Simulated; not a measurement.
# Nd4Tl4As6, LDA: a self-consistent calculation at fixed positions

Program: an electronic-structure code (development build), plane waves with its own PAW datasets. The cell is a known structure type with other elements put in, at an estimated volume. It was generated, and needn't be a real material.

## Input

Lengths are in Å, energies in eV and positions fractional. Keys for the starting density, mixing and convergence are left out.

```yaml
crystal:
  lattice:
    - [0.0, 4.401817, 0.0]
    - [8.292588, -2.200908, 0.0]
    - [-0.983503, 2.200908, -9.868655]
  atoms:
    - { symbol: Nd, position: [0.26674, 0.86919, 0.33571] }
    - { symbol: Nd, position: [0.73326, 0.13081, 0.66429] }
    - { symbol: Nd, position: [0.39395, 0.73768, 0.94978] }
    - { symbol: Nd, position: [0.60605, 0.26232, 0.05022] }
    - { symbol: Tl, position: [0.04012, 0.76594, 0.6857] }
    - { symbol: Tl, position: [0.95988, 0.23406, 0.3143] }
    - { symbol: Tl, position: [0.41019, 0.47324, 0.65286] }
    - { symbol: Tl, position: [0.58981, 0.52676, 0.34714] }
    - { symbol: As, position: [0.07743, 0.02999, 0.87513] }
    - { symbol: As, position: [0.92257, 0.97001, 0.12487] }
    - { symbol: As, position: [0.15341, 0.50649, 0.19967] }
    - { symbol: As, position: [0.84659, 0.49351, 0.80033] }
    - { symbol: As, position: [0.38709, 0.2341, 0.45992] }
    - { symbol: As, position: [0.61291, 0.7659, 0.54008] }
kpoints:
  mp_grid: { grid: [4, 2, 2], shift: [0.5, 0.0, 0.5] }
magnetization:
  spin_polarized: false
scf:
  occupations: { method: cold, width: 0.0196 }
  lower_state_search: "off"
hamiltonian:
  pseudopotentials: { kind: paw }
  xc: lda
basis:
  ecutwfc: 420
```

## Result

- Free energy: -101800.8786 eV per cell, -7271.4913 eV per atom (its zero depends on the PAW datasets)
- Energy extrapolated to zero smearing: -101800.8743 eV per cell
- Valence electrons: 198
- k-points at the start of the run: 8
- Spin: not polarised

Electrons near each atom are the smooth valence density's integral over a sphere (radii in Å: Nd 1.40, Tl 1.40, As 1.40). The spheres may overlap, only waves up to 11 Å⁻¹ are summed, and the values aren't ionic charges.

| Atom | Electrons |
|---|---|
| Nd 1 | 11.52 |
| Nd 2 | 11.52 |
| Nd 3 | 11.47 |
| Nd 4 | 11.47 |
| Tl 5 | 11.55 |
| Tl 6 | 11.55 |
| Tl 7 | 11.56 |
| Tl 8 | 11.56 |
| As 9 | 14.04 |
| As 10 | 14.04 |
| As 11 | 14.19 |
| As 12 | 14.19 |
| As 13 | 14.24 |
| As 14 | 14.24 |

Long-wave Fourier components of the smooth valence density, as its integral over the cell times exp(-iG·r), in electrons:

| h k l | d, Å | Re | Im |
|---|---|---|---|
| 0 0 1 | 9.869 | -10.7 | 0.00 |
| 0 1 0 | 8.252 | -3.55 | 0.00 |
| 0 1 -1 | 6.664 | 21.9 | 0.00 |
| 0 1 1 | 6.042 | -2.08 | 0.00 |
| 0 0 2 | 4.934 | -12.2 | 0.00 |
| 0 1 -2 | 4.433 | 15.5 | 0.00 |
| 1 0 0 | 4.180 | 2.84 | 0.00 |
| 1 -1 1 | 4.180 | 2.84 | 0.00 |
| 1 0 1 | 4.136 | 11.7 | 0.00 |
| 1 -1 0 | 4.136 | 11.7 | 0.00 |
| 0 2 0 | 4.126 | 3.01 | 0.00 |
| 0 1 2 | 4.061 | 23.9 | 0.00 |
| 0 2 -1 | 3.949 | 15.7 | 0.00 |
| 0 2 1 | 3.679 | 36.4 | 0.00 |

This state isn't known to be the ground state.
